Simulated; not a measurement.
# Ag3Ca3As3, a composed functional: a self-consistent calculation at fixed positions

Program: an electronic-structure code (development build), plane waves with its own PAW datasets. The cell is strained, with displaced atoms. It was generated, and needn't be a real material.

## Input

Lengths are in Å, energies in eV and positions fractional. Keys for the starting density, mixing and convergence are left out.

```yaml
crystal:
  lattice:
    - [7.005099, -0.016474, -0.016702]
    - [-3.516816, 6.08888, -0.004921]
    - [-0.0099, -0.009084, 4.184885]
  atoms:
    - { symbol: Ag, position: [0.289966, 0.992353, 0.060916] }
    - { symbol: Ag, position: [0.715038, 0.727708, 0.03167] }
    - { symbol: Ag, position: [0.998718, 0.259943, 0.99907] }
    - { symbol: Ca, position: [0.598255, 0.018542, 0.464715] }
    - { symbol: Ca, position: [0.432875, 0.398071, 0.516254] }
    - { symbol: Ca, position: [0.017143, 0.60362, 0.504531] }
    - { symbol: As, position: [0.349717, 0.644184, 0.996753] }
    - { symbol: As, position: [0.669215, 0.352983, 0.053401] }
    - { symbol: As, position: [0.991444, 0.002336, 0.458597] }
kpoints:
  mp_grid: { grid: [3, 3, 4], shift: [0.0, 0.5, 0.5] }
magnetization:
  spin_polarized: false
scf:
  occupations: { method: fermi_dirac }
  lower_state_search: "off"
hamiltonian:
  pseudopotentials: { kind: paw }
  xc: { exchange: slater, correlation: vwn5 }
basis:
  ecutwfc: 420
```

## Result

- Free energy: -42023.0051 eV per cell, -4669.2228 eV per atom (its zero depends on the PAW datasets)
- Energy extrapolated to zero smearing: -42023.0041 eV per cell
- Valence electrons: 132
- k-points at the start of the run: 18
- Spin: not polarised

Electrons near each atom are the smooth valence density's integral over a sphere (radii in Å: Ag 1.40, Ca 1.40, As 1.40). The spheres may overlap, only waves up to 11 Å⁻¹ are summed, and the values aren't ionic charges.

| Atom | Electrons |
|---|---|
| Ag 1 | 18.19 |
| Ag 2 | 18.36 |
| Ag 3 | 18.18 |
| Ca 4 | 8.65 |
| Ca 5 | 8.66 |
| Ca 6 | 8.55 |
| As 7 | 14.38 |
| As 8 | 14.39 |
| As 9 | 14.16 |

Long-wave Fourier components of the smooth valence density, as the integral over the cell of the density times exp(-iG·r), in electrons:

| h k l | d, Å | Re | Im |
|---|---|---|---|
| 1 -1 0 | 6.082 | 8.70 | 1.53 |
| 0 1 0 | 6.080 | 5.54 | -0.57 |
| 1 0 0 | 6.058 | 1.93 | 2.35 |
| 0 0 1 | 4.185 | 34.9 | -16.1 |
| 1 -2 0 | 3.516 | 5.09 | -16.5 |
| 2 -1 0 | 3.502 | 6.27 | 23.4 |
| 1 1 0 | 3.501 | 10.4 | -19.0 |
| 0 1 -1 | 3.454 | -9.73 | 8.98 |
| 1 0 -1 | 3.453 | -12.3 | -1.32 |
| 1 -1 -1 | 3.451 | 2.76 | 5.51 |
| 1 -1 1 | 3.445 | -11.8 | 3.71 |
| 0 1 1 | 3.440 | -9.70 | -6.22 |
| 1 0 1 | 3.433 | -7.71 | 1.72 |
| 2 -2 0 | 3.041 | -5.20 | 8.75 |

This state isn't known to be the ground state.
